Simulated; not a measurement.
# Zr2Au, PBE: a self-consistent calculation at fixed positions

Program: an electronic-structure code (development build), plane waves with its own PAW datasets. The cell matches entry 1510330 of the Crystallography Open Database, at 1.023 times its volume per atom.

## Input

Lengths are in Å, energies in eV and positions fractional. Keys for the starting density, mixing and convergence are left out.

```yaml
crystal:
  lattice:
    - [0.0, 3.296569, 0.0]
    - [3.296569, 0.0, 0.0]
    - [1.648284, 1.648284, -5.793176]
  atoms:
    - { symbol: Zr, position: [0.34, 0.34, 0.32] }
    - { symbol: Zr, position: [0.66, 0.66, 0.68] }
    - { symbol: Au, position: [0.0, 0.0, 0.0] }
kpoints:
  mp_grid: { grid: [6, 6, 3], shift: [0.5, 0.5, 0.5] }
magnetization:
  spin_polarized: false
scf:
  occupations: { method: fermi_dirac, width: 0.0128 }
  lower_state_search: "off"
hamiltonian:
  pseudopotentials: { kind: paw }
  xc: pbe
basis:
  ecutwfc: 420
```

## Result

- Free energy: -21518.2646 eV per cell, -7172.7549 eV per atom (its zero depends on the PAW datasets)
- Energy extrapolated to zero smearing: -21518.2640 eV per cell
- Valence electrons: 43
- k-points at the start of the run: 33
- Spin: not polarised

Electrons near each atom are the smooth valence density's integral over a sphere (radii in Å: Zr 1.40, Au 1.40). The spheres may overlap, only waves up to 11 Å⁻¹ are summed, and the values aren't ionic charges.

| Atom | Electrons |
|---|---|
| Zr 1 | 10.00 |
| Zr 2 | 10.00 |
| Au 3 | 17.96 |

Long-wave Fourier components of the smooth valence density, as its integral over the cell times exp(-iG·r), in electrons:

| h k l | d, Å | Re | Im |
|---|---|---|---|
| 0 0 1 | 5.793 | 8.22 | 0.00 |
| 0 1 1 | 3.171 | 5.59 | 0.00 |
| 1 0 1 | 3.171 | 5.59 | 0.00 |
| 0 1 0 | 3.171 | 5.60 | 0.00 |
| 1 0 0 | 3.171 | 5.60 | 0.00 |
| 0 0 2 | 2.897 | 4.24 | 0.00 |
| 0 1 2 | 2.507 | 18.8 | 0.00 |
| 0 1 -1 | 2.507 | 18.9 | 0.00 |
| 1 0 2 | 2.507 | 18.8 | 0.00 |
| 1 0 -1 | 2.507 | 18.9 | 0.00 |
| 1 1 1 | 2.331 | 17.1 | 0.00 |
| 1 -1 0 | 2.331 | 17.1 | 0.00 |
| 1 1 0 | 2.163 | 4.87 | 0.00 |
| 1 1 2 | 2.163 | 4.87 | 0.00 |

This state isn't known to be the ground state.
